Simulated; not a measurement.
# Br6Y2, PBE: a self-consistent calculation at fixed positions

Program: an electronic-structure code (development build), plane waves with its own PAW datasets. The cell is a known structure type with other elements put in, then strained and with its atoms displaced. It was generated, and needn't be a real material. It carries a charge of +1 e.

## Input

Lengths are in Å, energies in eV and positions fractional. Keys for the starting density, mixing and convergence are left out.

```yaml
crystal:
  lattice:
    - [6.879386, 0.003403, 0.01504]
    - [-3.436746, 5.979966, 0.000624]
    - [-3.424728, 2.00093, 6.388808]
  atoms:
    - { symbol: Br, position: [0.047493, 0.586464, 0.258391], spin: 0.125 }
    - { symbol: Br, position: [0.411444, 0.244097, 0.248575], spin: 0.125 }
    - { symbol: Br, position: [0.764441, 0.939589, 0.231885], spin: 0.125 }
    - { symbol: Br, position: [0.954863, 0.434587, 0.780381], spin: 0.125 }
    - { symbol: Br, position: [0.575867, 0.783991, 0.780218], spin: 0.125 }
    - { symbol: Br, position: [0.218654, 0.075675, 0.739602], spin: 0.125 }
    - { symbol: "Y", position: [0.15108, 0.842176, 0.46426], spin: 0.125 }
    - { symbol: "Y", position: [0.802946, 0.202501, 0.51099], spin: 0.125 }
kpoints:
  mp_grid: { grid: [3, 3, 3], shift: [0.0, 0.5, 0.5] }
magnetization:
  spin_polarized: true
scf:
  occupations: { method: fermi_dirac, width: 0.0215 }
hamiltonian:
  pseudopotentials: { kind: paw }
  xc: pbe
basis:
  ecutwfc: 420
total_charge: 1.0
```

## Result

- Free energy: -24413.2233 eV per cell, -3051.6529 eV per atom (its zero depends on the PAW datasets)
- Energy extrapolated to zero smearing: -24413.2155 eV per cell
- Valence electrons: 63
- k-points at the start of the run: 14
- Spin: collinear
- Total spin moment of the cell: about 1.0 μB

Electrons near each atom are the smooth valence density's integral over a sphere (radii in Å: Br 1.40, Y 1.40). The spheres may overlap, only waves up to 11 Å⁻¹ are summed, and the values aren't ionic charges. The spin moments are the program's own, from other spheres that don't overlap.

| Atom | Electrons | Spin moment, μB |
|---|---|---|
| Br 1 | 6.17 | 0.03 |
| Br 2 | 6.15 | 0.03 |
| Br 3 | 6.01 | 0.16 |
| Br 4 | 6.05 | 0.09 |
| Br 5 | 5.99 | 0.20 |
| Br 6 | 5.95 | 0.27 |
| Y 7 | 8.91 | 0.00 |
| Y 8 | 8.83 | 0.00 |

Long-wave Fourier components of the smooth valence density, as the integral over the cell of the density times exp(-iG·r), in electrons:

| h k l | d, Å | Re | Im |
|---|---|---|---|
| 0 0 1 | 6.394 | -15.2 | -1.53 |
| 0 1 0 | 5.706 | 8.63 | -0.95 |
| 1 0 0 | 5.705 | 10.2 | 0.72 |
| 1 -1 -1 | 5.689 | 14.2 | 4.92 |
| 0 1 1 | 5.082 | -5.83 | 1.42 |
| 1 -1 0 | 5.068 | -9.90 | -2.30 |
| 1 0 -1 | 5.054 | -7.49 | 1.00 |
| 1 0 1 | 3.747 | -5.92 | -0.03 |
| 0 1 -1 | 3.736 | -6.19 | 1.76 |
| 1 -1 -2 | 3.732 | -8.91 | 0.83 |
| 1 1 0 | 3.451 | 0.63 | 0.66 |
| 1 -2 -1 | 3.449 | 1.89 | 2.39 |
| 2 -1 -1 | 3.440 | 0.02 | 2.14 |
| 0 1 2 | 3.233 | -0.26 | -2.07 |

This state isn't known to be the ground state.
